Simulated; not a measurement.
# Cd4Sb4Ca2, a composed functional: a self-consistent calculation at fixed positions

Program: an electronic-structure code (development build), plane waves with its own PAW datasets. The cell is a slab in vacuum. It was generated, and needn't be a real material.

## Input

Lengths are in Å, energies in eV and positions fractional. Keys for the starting density, mixing and convergence are left out.

```yaml
crystal:
  lattice:
    - [4.766527, 0.0, 0.0]
    - [0.077895, -7.368139, 0.0]
    - [0.0, 0.0, 23.78344341]
  atoms:
    - { symbol: Cd, position: [0.461927, 0.620947, 0.35739148] }
    - { symbol: Cd, position: [0.935477, 0.635449, 0.53431177] }
    - { symbol: Cd, position: [0.922706, 0.347374, 0.40933565] }
    - { symbol: Cd, position: [0.416873, 0.38717, 0.58871339] }
    - { symbol: Sb, position: [0.433079, 0.224779, 0.35942563] }
    - { symbol: Sb, position: [0.952906, 0.278561, 0.52967417] }
    - { symbol: Sb, position: [0.902768, 0.789939, 0.41699266] }
    - { symbol: Sb, position: [0.391156, 0.77287, 0.58823381] }
    - { symbol: Ca, position: [0.453837, 0.991013, 0.47554741] }
    - { symbol: Ca, position: [0.923858, 0.009141, 0.64260852] }
kpoints:
  mp_grid: { grid: [4, 3, 1], shift: [0.5, 0.0, 0.0] }
magnetization:
  spin_polarized: false
scf:
  occupations: { method: cold, width: 0.0861 }
  lower_state_search: "off"
hamiltonian:
  pseudopotentials: { kind: paw }
  xc: { exchange: { rpw86: 0.35, rpbe: 0.65 }, correlation: pbe }
efield:
  axis: 3
  dipole_correction: true
basis:
  ecutwfc: 420
```

## Result

- Free energy: -62790.0612 eV per cell, -6279.0061 eV per atom (its zero depends on the PAW datasets)
- Energy extrapolated to zero smearing: -62790.0578 eV per cell
- Valence electrons: 160
- k-points at the start of the run: 6
- Spin: not polarised

Electrons near each atom are the smooth valence density's integral over a sphere (radii in Å: Cd 1.40, Sb 1.40, Ca 1.40). The spheres may overlap, only waves up to 11 Å⁻¹ are summed, and the values aren't ionic charges.

| Atom | Electrons |
|---|---|
| Cd 1 | 18.61 |
| Cd 2 | 18.81 |
| Cd 3 | 18.73 |
| Cd 4 | 18.72 |
| Sb 5 | 13.07 |
| Sb 6 | 13.22 |
| Sb 7 | 13.13 |
| Sb 8 | 13.22 |
| Ca 9 | 8.43 |
| Ca 10 | 8.32 |

Long-wave Fourier components of the smooth valence density, as its integral over the cell times exp(-iG·r), in electrons:

| h k l | d, Å | Re | Im |
|---|---|---|---|
| 0 0 1 | 23.783 | -131 | -13.6 |
| 0 0 2 | 11.892 | 61.4 | 13.1 |
| 0 0 3 | 7.928 | 8.00 | 3.99 |
| 0 1 0 | 7.368 | -27.9 | -0.72 |
| 0 1 1 | 7.038 | 20.6 | 8.62 |
| 0 1 -1 | 7.038 | 26.3 | -8.57 |
| 0 1 2 | 6.263 | -7.57 | -4.85 |
| 0 1 -2 | 6.263 | -16.6 | 7.94 |
| 0 0 4 | 5.946 | -44.4 | -26.2 |
| 0 1 3 | 5.397 | -5.73 | -10.9 |
| 0 1 -3 | 5.397 | 3.26 | 4.97 |
| 1 0 0 | 4.766 | -0.25 | 1.21 |
| 0 0 5 | 4.757 | 42.1 | 38.5 |
| 1 0 1 | 4.673 | -2.67 | 3.77 |

This state isn't known to be the ground state.
